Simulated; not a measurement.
# P4Cr2Be3Sb3, r2SCAN +U: a self-consistent calculation at fixed positions

Program: an electronic-structure code (development build), plane waves with its own PAW datasets. The cell is a stack of two films. It was generated, and needn't be a real material.

## Input

Lengths are in Å, energies in eV and positions fractional. Keys for the starting density, mixing and convergence are left out.

```yaml
crystal:
  lattice:
    - [3.367979, -0.014081, 0.011235]
    - [-1.699228, 3.66225, -0.017988]
    - [0.052702, -0.05362, 15.863236]
  atoms:
    - { symbol: P, position: [0.483209, 0.177277, 0.282021] }
    - { symbol: P, position: [0.125057, 0.534145, 0.214209] }
    - { symbol: P, position: [0.763463, 0.653941, 0.051463] }
    - { symbol: P, position: [0.498073, 0.224647, 0.08019] }
    - { symbol: Cr, position: [0.747676, 0.728543, 0.322868] }
    - { symbol: Cr, position: [0.885576, 0.011883, 0.193038] }
    - { symbol: Be, position: [0.30757, 0.583252, 0.541569] }
    - { symbol: Be, position: [0.898459, 0.960478, 0.761248] }
    - { symbol: Be, position: [0.600577, 0.251144, 0.936784] }
    - { symbol: Sb, position: [0.008436, 0.990463, 0.455183] }
    - { symbol: Sb, position: [0.653854, 0.30796, 0.670742] }
    - { symbol: Sb, position: [0.30615, 0.560974, 0.85293] }
kpoints:
  mp_grid: { grid: [6, 5, 2], shift: [0.0, 0.0, 0.0] }
magnetization:
  spin_polarized: false
scf:
  occupations: { method: fermi_dirac, width: 0.0104 }
  lower_state_search: "off"
hamiltonian:
  pseudopotentials: { kind: paw }
  xc: r2scan
  hubbard:
    projectors: all-electron-ortho-atomic
    sites: [{ species: Cr, l: d, u_eff: 6.26 }]
basis:
  ecutwfc: 500
```

## Result

- Free energy: -29555.4937 eV per cell, -2462.9578 eV per atom (its zero depends on the PAW datasets)
- Energy extrapolated to zero smearing: -29555.4926 eV per cell
- Valence electrons: 99
- k-points at the start of the run: 32
- Spin: not polarised

Electrons near each atom are the smooth valence density's integral over a sphere (radii in Å: P 1.39, Cr 1.40, Be 1.31, Sb 1.40). The spheres may overlap, only waves up to 11 Å⁻¹ are summed, and the values aren't ionic charges.

| Atom | Electrons |
|---|---|
| P 1 | 5.49 |
| P 2 | 5.59 |
| P 3 | 5.43 |
| P 4 | 5.54 |
| Cr 5 | 14.21 |
| Cr 6 | 14.70 |
| Be 7 | 1.53 |
| Be 8 | 1.79 |
| Be 9 | 1.86 |
| Sb 10 | 13.30 |
| Sb 11 | 13.08 |
| Sb 12 | 13.25 |

Eigenvalues of the Hubbard occupation matrices (for one spin):

- Cr 5 3d: 0.12 0.26 0.58 0.78 0.88
- Cr 6 3d: 0.24 0.38 0.56 0.76 0.82

Long-wave Fourier components of the smooth valence density, as its integral over the cell times exp(-iG·r), in electrons:

| h k l | d, Å | Re | Im |
|---|---|---|---|
| 0 0 1 | 15.863 | -4.55 | -14.9 |
| 0 0 2 | 7.931 | -18.6 | 4.91 |
| 0 0 3 | 5.288 | -4.88 | 2.56 |
| 0 0 4 | 3.966 | -5.45 | 9.06 |
| 0 1 0 | 3.655 | 3.90 | 2.12 |
| 0 1 -1 | 3.567 | -22.3 | 20.5 |
| 0 1 1 | 3.557 | 1.21 | -19.3 |
| 0 1 -2 | 3.328 | 23.4 | 6.23 |
| 0 1 2 | 3.311 | -14.3 | -5.86 |
| 0 0 5 | 3.172 | -7.65 | -20.8 |
| 1 -1 0 | 3.068 | 19.1 | 2.69 |
| 1 0 0 | 3.049 | 5.43 | 15.0 |
| 1 -1 1 | 3.018 | -5.17 | -10.0 |
| 0 1 -3 | 3.016 | -7.63 | 3.29 |

This state isn't known to be the ground state.
